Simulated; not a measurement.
# S4Na6Au2, PBE: a self-consistent calculation at fixed positions

Program: an electronic-structure code (development build), plane waves with its own PAW datasets. The cell is a slab in vacuum. It was generated, and needn't be a real material.

## Input

Lengths are in Å, energies in eV and positions fractional. Keys for the starting density, mixing and convergence are left out.

```yaml
crystal:
  lattice:
    - [6.702508, 0.0, 0.0]
    - [2.903118, 6.337976, 0.0]
    - [0.0, 0.0, 17.007023]
  atoms:
    - { symbol: S, position: [0.351067, 0.292505, 0.233433] }
    - { symbol: S, position: [0.633469, 0.586294, 0.308477] }
    - { symbol: S, position: [0.986518, 0.952121, 0.127847] }
    - { symbol: S, position: [0.678629, 0.69048, 0.055467] }
    - { symbol: Na, position: [0.223139, 0.719286, 0.271107] }
    - { symbol: Na, position: [0.272131, 0.984008, 0.015447] }
    - { symbol: Na, position: [0.683499, 0.374848, 0.169175] }
    - { symbol: Na, position: [0.116464, 0.531652, 0.09696] }
    - { symbol: Na, position: [0.058814, 0.282396, 0.349247] }
    - { symbol: Na, position: [0.656184, 0.874457, 0.191392] }
    - { symbol: Au, position: [0.152337, 0.147758, 0.179472] }
    - { symbol: Au, position: [0.492931, 0.48398, 0.005705] }
kpoints:
  mp_grid: { grid: [3, 3, 1], shift: [0.0, 0.5, 0.0] }
magnetization:
  spin_polarized: false
scf:
  occupations: { method: fermi_dirac }
  lower_state_search: "off"
hamiltonian:
  pseudopotentials: { kind: paw }
  xc: pbe
basis:
  ecutwfc: 420
```

## Result

- Free energy: -38831.2179 eV per cell, -3235.9348 eV per atom (its zero depends on the PAW datasets)
- Energy extrapolated to zero smearing: -38831.1143 eV per cell
- Valence electrons: 116
- k-points at the start of the run: 5
- Spin: not polarised

Electrons near each atom are the smooth valence density's integral over a sphere (radii in Å: S 1.32, Na 1.40, Au 1.40). The spheres may overlap, only waves up to 11 Å⁻¹ are summed, and the values aren't ionic charges.

| Atom | Electrons |
|---|---|
| S 1 | 5.49 |
| S 2 | 5.17 |
| S 3 | 5.42 |
| S 4 | 5.24 |
| Na 5 | 8.28 |
| Na 6 | 8.23 |
| Na 7 | 8.35 |
| Na 8 | 8.33 |
| Na 9 | 8.20 |
| Na 10 | 8.34 |
| Au 11 | 18.16 |
| Au 12 | 17.74 |

Long-wave Fourier components of the smooth valence density, as its integral over the cell times exp(-iG·r), in electrons:

| h k l | d, Å | Re | Im |
|---|---|---|---|
| 0 0 1 | 17.007 | 52.1 | -73.1 |
| 0 0 2 | 8.504 | -9.55 | -33.9 |
| 0 1 0 | 6.338 | -12.9 | -8.48 |
| 1 0 0 | 6.094 | -5.09 | -19.4 |
| 0 1 1 | 5.939 | -16.3 | 2.06 |
| 0 1 -1 | 5.939 | 1.72 | 1.05 |
| 1 1 0 | 5.749 | 8.08 | -22.8 |
| 1 0 1 | 5.737 | -25.9 | -15.5 |
| 1 0 -1 | 5.737 | -1.64 | 0.85 |
| 0 0 3 | 5.669 | 3.31 | 0.53 |
| 1 1 1 | 5.446 | -3.86 | -0.43 |
| 1 1 -1 | 5.446 | 26.9 | -7.77 |
| 0 1 2 | 5.082 | -15.9 | 0.18 |
| 0 1 -2 | 5.082 | -10.6 | 15.2 |

This state isn't known to be the ground state.
